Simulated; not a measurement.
# YbSn3, LDA: a self-consistent calculation at fixed positions

Program: an electronic-structure code (development build), plane waves with its own PAW datasets. The cell is a known structure type with other elements put in, then strained and with its atoms displaced. It was generated, and needn't be a real material.

## Input

Lengths are in Å, energies in eV and positions fractional. Keys for the starting density, mixing and convergence are left out.

```yaml
crystal:
  lattice:
    - [4.685366, -0.015154, -0.013582]
    - [-0.015154, 4.668726, 0.012232]
    - [-0.013582, 0.012232, 4.64815]
  atoms:
    - { symbol: Yb, position: [0.021829, 0.997401, 0.969514] }
    - { symbol: Sn, position: [0.997994, 0.505143, 0.544813] }
    - { symbol: Sn, position: [0.467177, 0.982106, 0.486106] }
    - { symbol: Sn, position: [0.500303, 0.513046, 0.002474] }
kpoints:
  mp_grid: { grid: [4, 4, 4], shift: [0.0, 0.0, 0.0] }
magnetization:
  spin_polarized: false
scf:
  occupations: { method: fermi_dirac }
  lower_state_search: "off"
hamiltonian:
  pseudopotentials: { kind: paw }
  xc: lda
basis:
  ecutwfc: 420
```

## Result

- Free energy: -31200.9714 eV per cell, -7800.2429 eV per atom (its zero depends on the PAW datasets)
- Energy extrapolated to zero smearing: -31200.9192 eV per cell
- Valence electrons: 66
- k-points at the start of the run: 36
- Spin: not polarised

Electrons near each atom are the smooth valence density's integral over a sphere (radii in Å: Yb 1.40, Sn 1.40). The spheres may overlap, only waves up to 11 Å⁻¹ are summed, and the values aren't ionic charges.

| Atom | Electrons |
|---|---|
| Yb 1 | 22.13 |
| Sn 2 | 12.28 |
| Sn 3 | 12.27 |
| Sn 4 | 12.26 |

Long-wave Fourier components of the smooth valence density, as its integral over the cell times exp(-iG·r), in electrons:

| h k l | d, Å | Re | Im |
|---|---|---|---|
| 1 0 0 | 4.685 | 9.20 | -4.83 |
| 0 1 0 | 4.669 | 9.12 | 2.78 |
| 0 0 1 | 4.648 | 9.25 | 5.73 |
| 1 -1 0 | 3.318 | 8.30 | -3.21 |
| 1 0 -1 | 3.309 | 7.85 | -7.29 |
| 0 1 1 | 3.303 | 7.88 | 0.00 |
| 1 1 0 | 3.296 | 8.75 | -5.43 |
| 1 0 1 | 3.290 | 8.38 | 5.99 |
| 0 1 -1 | 3.285 | 7.94 | -0.49 |
| 1 -1 -1 | 2.711 | 36.3 | -2.10 |
| 1 -1 1 | 2.691 | 37.0 | 0.65 |
| 1 1 -1 | 2.689 | 36.1 | -1.63 |
| 1 1 1 | 2.688 | 36.3 | 1.08 |
| 2 0 0 | 2.343 | 31.8 | -1.08 |

This state isn't known to be the ground state.
